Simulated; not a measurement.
# F6TiK2, PBE: a self-consistent calculation at fixed positions

Program: an electronic-structure code (development build), plane waves with its own PAW datasets. The cell is strained, with displaced atoms. It was generated, and needn't be a real material.

## Input

Lengths are in Å, energies in eV and positions fractional. Keys for the starting density, mixing and convergence are left out.

```yaml
crystal:
  lattice:
    - [5.768745, 0.027562, -0.043243]
    - [-2.860503, 4.96348, 0.058468]
    - [-0.03523, 0.034662, 4.785077]
  atoms:
    - { symbol: F, position: [0.167436, 0.834774, 0.235174] }
    - { symbol: F, position: [0.172445, 0.326229, 0.238832] }
    - { symbol: F, position: [0.662378, 0.835088, 0.24137] }
    - { symbol: F, position: [0.82573, 0.144492, 0.792069] }
    - { symbol: F, position: [0.322186, 0.168857, 0.77491] }
    - { symbol: F, position: [0.845733, 0.688065, 0.765565] }
    - { symbol: Ti, position: [0.998189, 0.991797, 0.988508] }
    - { symbol: K, position: [0.343759, 0.66593, 0.703737] }
    - { symbol: K, position: [0.660103, 0.354805, 0.281888] }
kpoints:
  mp_grid: { grid: [4, 4, 4], shift: [0.5, 0.0, 0.5] }
magnetization:
  spin_polarized: false
scf:
  occupations: { method: fermi_dirac }
  lower_state_search: "off"
hamiltonian:
  pseudopotentials: { kind: paw }
  xc: pbe
basis:
  ecutwfc: 420
```

## Result

- Free energy: -10437.5441 eV per cell, -1159.7271 eV per atom (its zero depends on the PAW datasets)
- Energy extrapolated to zero smearing: -10437.5441 eV per cell
- Valence electrons: 72
- k-points at the start of the run: 32
- Spin: not polarised

Electrons near each atom are the smooth valence density's integral over a sphere (radii in Å: F 0.96, Ti 1.40, K 1.40). The spheres may overlap, only waves up to 11 Å⁻¹ are summed, and the values aren't ionic charges.

| Atom | Electrons |
|---|---|
| F 1 | 6.68 |
| F 2 | 6.67 |
| F 3 | 6.67 |
| F 4 | 6.70 |
| F 5 | 6.69 |
| F 6 | 6.70 |
| Ti 7 | 11.70 |
| K 8 | 7.82 |
| K 9 | 7.82 |

Long-wave Fourier components of the smooth valence density, as its integral over the cell times exp(-iG·r), in electrons:

| h k l | d, Å | Re | Im |
|---|---|---|---|
| 1 0 0 | 5.012 | 8.43 | -0.42 |
| 0 1 0 | 4.977 | 9.91 | 1.64 |
| 1 -1 0 | 4.970 | 12.0 | 0.00 |
| 0 0 1 | 4.784 | 10.6 | 0.07 |
| 1 -1 -1 | 3.482 | 9.81 | -1.43 |
| 0 1 1 | 3.475 | 10.5 | 0.87 |
| 1 0 -1 | 3.470 | 10.8 | -0.37 |
| 1 0 1 | 3.451 | 9.45 | 2.21 |
| 0 1 -1 | 3.424 | 10.7 | -3.26 |
| 1 -1 1 | 3.412 | 8.44 | 0.63 |
| 1 1 0 | 2.888 | 5.83 | 1.31 |
| 2 -1 0 | 2.884 | 5.71 | -1.49 |
| 1 -2 0 | 2.864 | 5.78 | 2.09 |
| 2 0 0 | 2.506 | -12.4 | -0.02 |

This state isn't known to be the ground state.
